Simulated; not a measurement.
# Mg2Ti4O8, a composed functional: a self-consistent calculation at fixed positions

Program: an electronic-structure code (development build), plane waves with its own PAW datasets. The cell is a known structure type with other elements put in, at an estimated volume. It was generated, and needn't be a real material.

## Input

Lengths are in Å, energies in eV and positions fractional. Keys for the starting density, mixing and convergence are left out.

```yaml
crystal:
  lattice:
    - [0.0, 4.23710444, 4.23710444]
    - [4.23710444, 0.0, 4.23710444]
    - [4.23710444, 4.23710444, 0.0]
  atoms:
    - { symbol: Mg, position: [0.0, 0.0, 0.0] }
    - { symbol: Mg, position: [0.25, 0.25, 0.25] }
    - { symbol: Ti, position: [0.625, 0.625, 0.625] }
    - { symbol: Ti, position: [0.125, 0.625, 0.625] }
    - { symbol: Ti, position: [0.625, 0.625, 0.125] }
    - { symbol: Ti, position: [0.625, 0.125, 0.625] }
    - { symbol: O, position: [0.384, 0.384, 0.384] }
    - { symbol: O, position: [0.402, 0.866, 0.866] }
    - { symbol: O, position: [0.384, 0.384, 0.848] }
    - { symbol: O, position: [0.866, 0.402, 0.866] }
    - { symbol: O, position: [0.848, 0.384, 0.384] }
    - { symbol: O, position: [0.866, 0.866, 0.866] }
    - { symbol: O, position: [0.384, 0.848, 0.384] }
    - { symbol: O, position: [0.866, 0.866, 0.402] }
kpoints:
  mp_grid: { grid: [4, 4, 4], shift: [0.0, 0.0, 0.0] }
magnetization:
  spin_polarized: false
scf:
  occupations: { method: tetrahedron }
  lower_state_search: "off"
hamiltonian:
  pseudopotentials: { kind: paw }
  xc: { exchange: rpbe, correlation: none }
basis:
  ecutwfc: 420
```

## Result

- Free energy: -18253.0025 eV per cell, -1303.7859 eV per atom (its zero depends on the PAW datasets)
- Valence electrons: 116
- k-points at the start of the run: 8
- Spin: not polarised

Electrons near each atom are the smooth valence density's integral over a sphere (radii in Å: Mg 1.40, Ti 1.40, O 0.95). The spheres may overlap, only waves up to 11 Å⁻¹ are summed, and the values aren't ionic charges.

| Atom | Electrons |
|---|---|
| Mg 1 | 9.80 |
| Mg 2 | 9.80 |
| Ti 3 | 11.59 |
| Ti 4 | 11.59 |
| Ti 5 | 11.59 |
| Ti 6 | 11.59 |
| O 7 | 5.81 |
| O 8 | 5.81 |
| O 9 | 5.81 |
| O 10 | 5.81 |
| O 11 | 5.81 |
| O 12 | 5.81 |
| O 13 | 5.81 |
| O 14 | 5.81 |

Long-wave Fourier components of the smooth valence density, as its integral over the cell times exp(-iG·r), in electrons:

| h k l | d, Å | Re | Im |
|---|---|---|---|
| 0 0 1 | 4.893 | -7.71 | 7.71 |
| 0 1 0 | 4.893 | -7.71 | 7.71 |
| 1 0 0 | 4.893 | -7.71 | 7.71 |
| 1 1 1 | 4.893 | -7.71 | -7.71 |
| 1 2 1 | 2.996 | 14.5 | 0.00 |
| 2 1 1 | 2.996 | 14.5 | 0.00 |
| 0 1 -1 | 2.996 | 14.5 | 0.00 |
| 1 0 -1 | 2.996 | 14.5 | 0.00 |
| 1 1 2 | 2.996 | 14.5 | 0.00 |
| 1 -1 0 | 2.996 | 14.5 | 0.00 |
| 0 1 2 | 2.555 | 15.0 | 15.0 |
| 0 2 1 | 2.555 | 15.0 | 15.0 |
| 1 0 2 | 2.555 | 15.0 | 15.0 |
| 1 1 -1 | 2.555 | 15.0 | -15.0 |

This state isn't known to be the ground state.
